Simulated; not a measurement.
# LuMgN2Tl2, a composed functional: a self-consistent calculation at fixed positions

Program: an electronic-structure code (development build), plane waves with its own PAW datasets. The cell is a stack of two films. It was generated, and needn't be a real material.

## Input

Lengths are in Å, energies in eV and positions fractional. Keys for the starting density, mixing and convergence are left out.

```yaml
crystal:
  lattice:
    - [3.481282, 0.062725, 0.052377]
    - [1.686317, -2.936883, -0.109722]
    - [0.152894, 0.458109, 9.873674]
  atoms:
    - { symbol: Lu, position: [0.350506, 0.790346, 0.088464] }
    - { symbol: Mg, position: [0.297772, 0.484199, 0.326951] }
    - { symbol: "N", position: [0.647498, 0.818777, 0.551512] }
    - { symbol: "N", position: [0.964097, 0.175925, 0.898544] }
    - { symbol: Tl, position: [0.599158, 0.799886, 0.813044] }
    - { symbol: Tl, position: [0.936237, 0.175841, 0.634865] }
kpoints:
  mp_grid: { grid: [6, 6, 2], shift: [0.5, 0.0, 0.5] }
magnetization:
  spin_polarized: false
scf:
  occupations: { method: fermi_dirac }
  lower_state_search: "off"
hamiltonian:
  pseudopotentials: { kind: paw }
  xc: { exchange: pbe, correlation: vwn5 }
basis:
  ecutwfc: 420
```

## Result

- Free energy: -40605.6973 eV per cell, -6767.6162 eV per atom (its zero depends on the PAW datasets)
- Energy extrapolated to zero smearing: -40605.6481 eV per cell
- Valence electrons: 71
- k-points at the start of the run: 36
- Spin: not polarised

Electrons near each atom are the smooth valence density's integral over a sphere (radii in Å: Lu 1.40, Mg 1.40, N 1.02, Tl 1.40). The spheres may overlap, only waves up to 11 Å⁻¹ are summed, and the values aren't ionic charges.

| Atom | Electrons |
|---|---|
| Lu 1 | 22.99 |
| Mg 2 | 8.87 |
| N 3 | 4.86 |
| N 4 | 4.95 |
| Tl 5 | 11.95 |
| Tl 6 | 11.90 |

Long-wave Fourier components of the smooth valence density, as its integral over the cell times exp(-iG·r), in electrons:

| h k l | d, Å | Re | Im |
|---|---|---|---|
| 0 0 1 | 9.839 | 11.8 | 3.58 |
| 0 0 2 | 4.920 | 1.00 | -13.4 |
| 0 0 3 | 3.280 | 1.41 | -9.06 |
| 1 0 0 | 3.044 | -10.2 | -10.2 |
| 1 0 1 | 2.969 | -29.4 | -2.72 |
| 0 1 0 | 2.957 | 5.47 | 16.2 |
| 1 1 0 | 2.955 | 10.6 | -18.1 |
| 0 1 -1 | 2.906 | -1.91 | 5.68 |
| 1 0 -1 | 2.851 | 10.9 | -18.5 |
| 1 1 -1 | 2.847 | 0.06 | -6.51 |
| 1 1 1 | 2.813 | 15.5 | -21.6 |
| 0 1 1 | 2.764 | 12.6 | 23.7 |
| 1 0 2 | 2.676 | -6.65 | -0.76 |
| 0 1 -2 | 2.643 | -3.85 | 15.1 |

This state isn't known to be the ground state.
